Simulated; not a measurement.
# Bi4Y2I2O8, PBE: a self-consistent calculation at fixed positions

Program: an electronic-structure code (development build), plane waves with its own PAW datasets. The cell is a slab in vacuum. It was generated, and needn't be a real material.

## Input

Lengths are in Å, energies in eV and positions fractional. Keys for the starting density, mixing and convergence are left out.

```yaml
crystal:
  lattice:
    - [10.045924, 0.0, 0.0]
    - [0.00491, 3.792782, 0.0]
    - [0.0, 0.0, 16.787885]
  atoms:
    - { symbol: Bi, position: [0.665636, 0.501193, 0.114656] }
    - { symbol: Bi, position: [0.519673, 0.508378, 0.319312] }
    - { symbol: Bi, position: [0.249567, 0.518489, 0.010663] }
    - { symbol: Bi, position: [0.104689, 0.500997, 0.220392] }
    - { symbol: "Y", position: [0.961494, 0.006584, 0.060817] }
    - { symbol: "Y", position: [0.821787, 0.002303, 0.270347] }
    - { symbol: I, position: [0.378551, 0.977824, 0.168161] }
    - { symbol: I, position: [0.246709, 0.991993, 0.377766] }
    - { symbol: O, position: [0.840086, 0.519023, 0.033518] }
    - { symbol: O, position: [0.68963, 0.505767, 0.235695] }
    - { symbol: O, position: [0.766361, 0.970631, 0.13888] }
    - { symbol: O, position: [0.625092, 0.998805, 0.351834] }
    - { symbol: O, position: [0.092109, 0.480247, 0.093887] }
    - { symbol: O, position: [0.947658, 0.502447, 0.296817] }
    - { symbol: O, position: [0.015445, 0.996683, 0.193409] }
    - { symbol: O, position: [0.865139, 0.980337, 0.410729] }
kpoints:
  mp_grid: { grid: [2, 5, 1], shift: [0.0, 0.5, 0.0] }
magnetization:
  spin_polarized: false
scf:
  occupations: { method: fermi_dirac }
  lower_state_search: "off"
hamiltonian:
  pseudopotentials: { kind: paw }
  xc: pbe
basis:
  ecutwfc: 420
```

## Result

- Free energy: -76849.1194 eV per cell, -4803.0700 eV per atom (its zero depends on the PAW datasets)
- Energy extrapolated to zero smearing: -76848.9308 eV per cell
- Valence electrons: 164
- k-points at the start of the run: 6
- Spin: not polarised

Electrons near each atom are the smooth valence density's integral over a sphere (radii in Å: Bi 1.40, Y 1.40, I 1.40, O 0.95). The spheres may overlap, only waves up to 11 Å⁻¹ are summed, and the values aren't ionic charges.

| Atom | Electrons |
|---|---|
| Bi 1 | 12.97 |
| Bi 2 | 12.67 |
| Bi 3 | 12.75 |
| Bi 4 | 13.06 |
| Y 5 | 8.95 |
| Y 6 | 8.99 |
| I 7 | 15.11 |
| I 8 | 15.03 |
| O 9 | 5.65 |
| O 10 | 5.77 |
| O 11 | 5.76 |
| O 12 | 5.57 |
| O 13 | 5.75 |
| O 14 | 5.67 |
| O 15 | 5.78 |
| O 16 | 5.22 |

Long-wave Fourier components of the smooth valence density, as the integral over the cell of the density times exp(-iG·r), in electrons:

| h k l | d, Å | Re | Im |
|---|---|---|---|
| 0 0 1 | 16.788 | 33.5 | -113 |
| 1 0 0 | 10.046 | 10.9 | -1.36 |
| 1 0 1 | 8.620 | 17.0 | -3.56 |
| 1 0 -1 | 8.620 | 6.48 | 2.61 |
| 0 0 2 | 8.394 | -23.5 | -16.1 |
| 1 0 2 | 6.441 | 13.9 | -18.9 |
| 1 0 -2 | 6.441 | -0.47 | -0.41 |
| 0 0 3 | 5.596 | 14.6 | -16.7 |
| 2 0 0 | 5.023 | -14.9 | -0.91 |
| 1 0 3 | 4.889 | -1.57 | -3.39 |
| 1 0 -3 | 4.889 | 1.07 | -4.10 |
| 2 0 1 | 4.812 | -9.97 | 1.27 |
| 2 0 -1 | 4.812 | -1.05 | -1.57 |
| 2 0 2 | 4.310 | -18.8 | 5.31 |

This state isn't known to be the ground state.
